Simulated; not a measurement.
# Bi2V2O8, PBEsol with spin-orbit coupling: a self-consistent calculation at fixed positions

Program: an electronic-structure code (development build), plane waves with its own PAW datasets. The cell matches entry 9013436 of the Crystallography Open Database, at 0.991 times its volume per atom.

## Input

Lengths are in Å, energies in eV and positions fractional. Keys for the starting density, mixing and convergence are left out.

```yaml
crystal:
  lattice:
    - [-0.034855, 5.068847, 0.0]
    - [2.582061, 2.534424, 5.835613]
    - [2.582061, 2.534424, -5.835613]
  atoms:
    - { symbol: Bi, position: [0.25, 0.6363, 0.3637] }
    - { symbol: Bi, position: [0.75, 0.3637, 0.6363] }
    - { symbol: V, position: [0.25, 0.139, 0.861] }
    - { symbol: V, position: [0.75, 0.861, 0.139] }
    - { symbol: O, position: [0.3584, 0.3617, 0.9411] }
    - { symbol: O, position: [0.1416, 0.0589, 0.6383] }
    - { symbol: O, position: [0.6416, 0.6383, 0.0589] }
    - { symbol: O, position: [0.8584, 0.9411, 0.3617] }
    - { symbol: O, position: [0.1179, 0.7108, 0.8146] }
    - { symbol: O, position: [0.3821, 0.1854, 0.2892] }
    - { symbol: O, position: [0.8821, 0.2892, 0.1854] }
    - { symbol: O, position: [0.6179, 0.8146, 0.7108] }
kpoints:
  mp_grid: { grid: [5, 4, 4], shift: [0.0, 0.0, 0.0] }
magnetization:
  noncollinear: true
  spin_orbit: true
scf:
  occupations: { method: cold, width: 0.0111 }
hamiltonian:
  pseudopotentials: { kind: paw_fr }
  xc: pbesol
basis:
  ecutwfc: 420
```

## Result

- Free energy: -34825.5756 eV per cell, -2902.1313 eV per atom (its zero depends on the PAW datasets)
- Energy extrapolated to zero smearing: -34825.5756 eV per cell
- Valence electrons: 104
- k-points at the start of the run: 27
- Spin: spinor wavefunctions, with every site's spin moment under 0.01 μB

Electrons near each atom are the smooth valence density's integral over a sphere (radii in Å: Bi 1.40, V 1.40, O 0.95). The spheres may overlap, only waves up to 11 Å⁻¹ are summed, and the values aren't ionic charges.

| Atom | Electrons |
|---|---|
| Bi 1 | 12.61 |
| Bi 2 | 12.61 |
| V 3 | 14.46 |
| V 4 | 14.46 |
| O 5 | 5.73 |
| O 6 | 5.73 |
| O 7 | 5.73 |
| O 8 | 5.73 |
| O 9 | 5.63 |
| O 10 | 5.63 |
| O 11 | 5.63 |
| O 12 | 5.63 |

Long-wave Fourier components of the smooth valence density, as its integral over the cell times exp(-iG·r), in electrons:

| h k l | d, Å | Re | Im |
|---|---|---|---|
| 0 1 -1 | 5.836 | -9.05 | 0.00 |
| 0 0 1 | 4.749 | 3.65 | 0.00 |
| 0 1 0 | 4.749 | 3.65 | 0.00 |
| 1 0 1 | 4.649 | 2.73 | 0.00 |
| 1 1 0 | 4.649 | -2.73 | 0.00 |
| 0 1 -2 | 3.115 | -7.29 | 0.00 |
| 0 2 -1 | 3.115 | -7.29 | 0.00 |
| 1 1 -1 | 3.090 | -31.6 | 0.00 |
| 1 -1 1 | 3.090 | 31.6 | 0.00 |
| 1 2 -1 | 3.086 | -10.7 | 0.00 |
| 1 -1 2 | 3.086 | 10.7 | 0.00 |
| 1 0 2 | 3.074 | 33.5 | 0.00 |
| 1 2 0 | 3.074 | -33.5 | 0.00 |
| 0 2 -2 | 2.918 | -15.6 | 0.00 |

This state isn't known to be the ground state.
